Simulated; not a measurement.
# Sb4Zn2, HSE06: a self-consistent calculation at fixed positions

Program: an electronic-structure code (development build), plane waves with its own PAW datasets. The cell is a known structure type with other elements put in, then strained and with its atoms displaced. It was generated, and needn't be a real material.

## Input

Lengths are in Å, energies in eV and positions fractional. Keys for the starting density, mixing and convergence are left out.

```yaml
crystal:
  lattice:
    - [4.071463, 0.011293, -0.02715]
    - [0.011293, 4.01284, 0.030019]
    - [-0.055551, 0.061422, 8.424304]
  atoms:
    - { symbol: Sb, position: [0.027774, 0.991364, 0.003303] }
    - { symbol: Sb, position: [0.499458, 0.48288, 0.99813] }
    - { symbol: Sb, position: [0.50155, 0.021952, 0.632105] }
    - { symbol: Sb, position: [0.001373, 0.513321, 0.36263] }
    - { symbol: Zn, position: [0.520367, 0.0092, 0.270999] }
    - { symbol: Zn, position: [0.991355, 0.524489, 0.725701] }
kpoints:
  mp_grid: { grid: [3, 3, 1], shift: [0, 0, 0] }
magnetization:
  spin_polarized: false
scf:
  occupations: { method: fermi_dirac, width: 0.0317 }
hamiltonian:
  pseudopotentials: { kind: paw }
  xc: hse06
basis:
  ecutwfc: 420
```

## Result

The hybrid ran on the mesh above. Its free energy and density were then corrected to a 5×5×2 mesh, by adding the change that a PBE run showed between the two meshes.

- Free energy: -32590.1025 eV per cell, -5431.6837 eV per atom (its zero depends on the PAW datasets)
- Valence electrons: 84
- k-points at the start of the run: 5
- Spin: not polarised

Electrons near each atom are the smooth valence density's integral over a sphere (radii in Å: Sb 1.40, Zn 1.40). The spheres may overlap, only waves up to 11 Å⁻¹ are summed, and the values aren't ionic charges.

| Atom | Electrons |
|---|---|
| Sb 1 | 13.21 |
| Sb 2 | 13.21 |
| Sb 3 | 12.94 |
| Sb 4 | 12.94 |
| Zn 5 | 11.08 |
| Zn 6 | 11.05 |

Long-wave Fourier components of the smooth valence density, as its integral over the cell times exp(-iG·r), in electrons:

| h k l | d, Å | Re | Im |
|---|---|---|---|
| 0 0 1 | 8.423 | 6.05 | -0.46 |
| 0 0 2 | 4.212 | 0.68 | -0.68 |
| 1 0 0 | 4.071 | -0.11 | -0.14 |
| 0 1 0 | 4.013 | 0.08 | -0.24 |
| 1 0 -1 | 3.685 | -0.60 | -4.67 |
| 1 0 1 | 3.647 | 0.40 | 0.54 |
| 0 1 1 | 3.643 | -0.21 | -3.66 |
| 0 1 -1 | 3.602 | 0.24 | 3.08 |
| 1 0 -2 | 2.947 | -0.61 | -15.1 |
| 0 1 2 | 2.927 | -0.94 | -14.2 |
| 1 0 2 | 2.908 | -0.71 | 8.90 |
| 0 1 -2 | 2.884 | 1.76 | 11.6 |
| 1 1 0 | 2.866 | -16.0 | 4.28 |
| 1 -1 0 | 2.850 | -16.1 | -5.64 |

This state isn't known to be the ground state.
